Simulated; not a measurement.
# Tl3Tb3Mg3, PBE: a self-consistent calculation at fixed positions

Program: an electronic-structure code (development build), plane waves with its own PAW datasets. The cell is a known structure type with other elements put in, then strained and with its atoms displaced. It was generated, and needn't be a real material.

## Input

Lengths are in Å, energies in eV and positions fractional. Keys for the starting density, mixing and convergence are left out.

```yaml
crystal:
  lattice:
    - [3.869193, 6.928922, -0.239889]
    - [-3.72152, 6.843663, -0.195457]
    - [-0.027228, -0.154032, 4.342508]
  atoms:
    - { symbol: Tl, position: [0.334921, 0.331267, 0.468331] }
    - { symbol: Tl, position: [0.673281, 0.654685, 0.49181] }
    - { symbol: Tl, position: [0.011404, 0.98997, 0.990808] }
    - { symbol: Tb, position: [0.552771, 0.444884, 0.04365] }
    - { symbol: Tb, position: [0.437577, 0.001026, 0.029028] }
    - { symbol: Tb, position: [0.008919, 0.575234, 0.010755] }
    - { symbol: Mg, position: [0.247621, 0.738764, 0.490434] }
    - { symbol: Mg, position: [0.731122, 0.02126, 0.536168] }
    - { symbol: Mg, position: [0.972874, 0.25963, 0.466606] }
kpoints:
  mp_grid: { grid: [3, 3, 4], shift: [0.5, 0.5, 0.5] }
magnetization:
  spin_polarized: false
scf:
  occupations: { method: fermi_dirac }
  lower_state_search: "off"
hamiltonian:
  pseudopotentials: { kind: paw }
  xc: pbe
basis:
  ecutwfc: 420
```

## Result

- Free energy: -69921.7675 eV per cell, -7769.0853 eV per atom (its zero depends on the PAW datasets)
- Energy extrapolated to zero smearing: -69920.4782 eV per cell
- Valence electrons: 126
- k-points at the start of the run: 18
- Spin: not polarised

Electrons near each atom are the smooth valence density's integral over a sphere (radii in Å: Tl 1.40, Tb 1.40, Mg 1.40). The spheres may overlap, only waves up to 11 Å⁻¹ are summed, and the values aren't ionic charges.

| Atom | Electrons |
|---|---|
| Tl 1 | 11.59 |
| Tl 2 | 11.55 |
| Tl 3 | 11.48 |
| Tb 4 | 16.90 |
| Tb 5 | 16.87 |
| Tb 6 | 16.86 |
| Mg 7 | 9.02 |
| Mg 8 | 8.99 |
| Mg 9 | 8.98 |

Long-wave Fourier components of the smooth valence density, as its integral over the cell times exp(-iG·r), in electrons:

| h k l | d, Å | Re | Im |
|---|---|---|---|
| 1 1 0 | 6.873 | -2.81 | 2.96 |
| 1 0 0 | 6.705 | -6.37 | -0.94 |
| 0 1 0 | 6.585 | -6.76 | 0.80 |
| 0 0 1 | 4.335 | 9.36 | -9.79 |
| 2 1 0 | 3.960 | 6.96 | 4.54 |
| 1 2 0 | 3.886 | 0.11 | -4.72 |
| 1 -1 0 | 3.795 | -0.13 | -6.01 |
| 1 1 -1 | 3.783 | -0.15 | 1.21 |
| 1 0 -1 | 3.713 | 1.66 | -8.13 |
| 0 1 -1 | 3.659 | 2.72 | -1.96 |
| 0 1 1 | 3.584 | -3.11 | 8.32 |
| 1 0 1 | 3.572 | -4.02 | 0.92 |
| 1 1 1 | 3.561 | -5.71 | 1.79 |
| 2 2 0 | 3.437 | 20.4 | -2.45 |

This state isn't known to be the ground state.
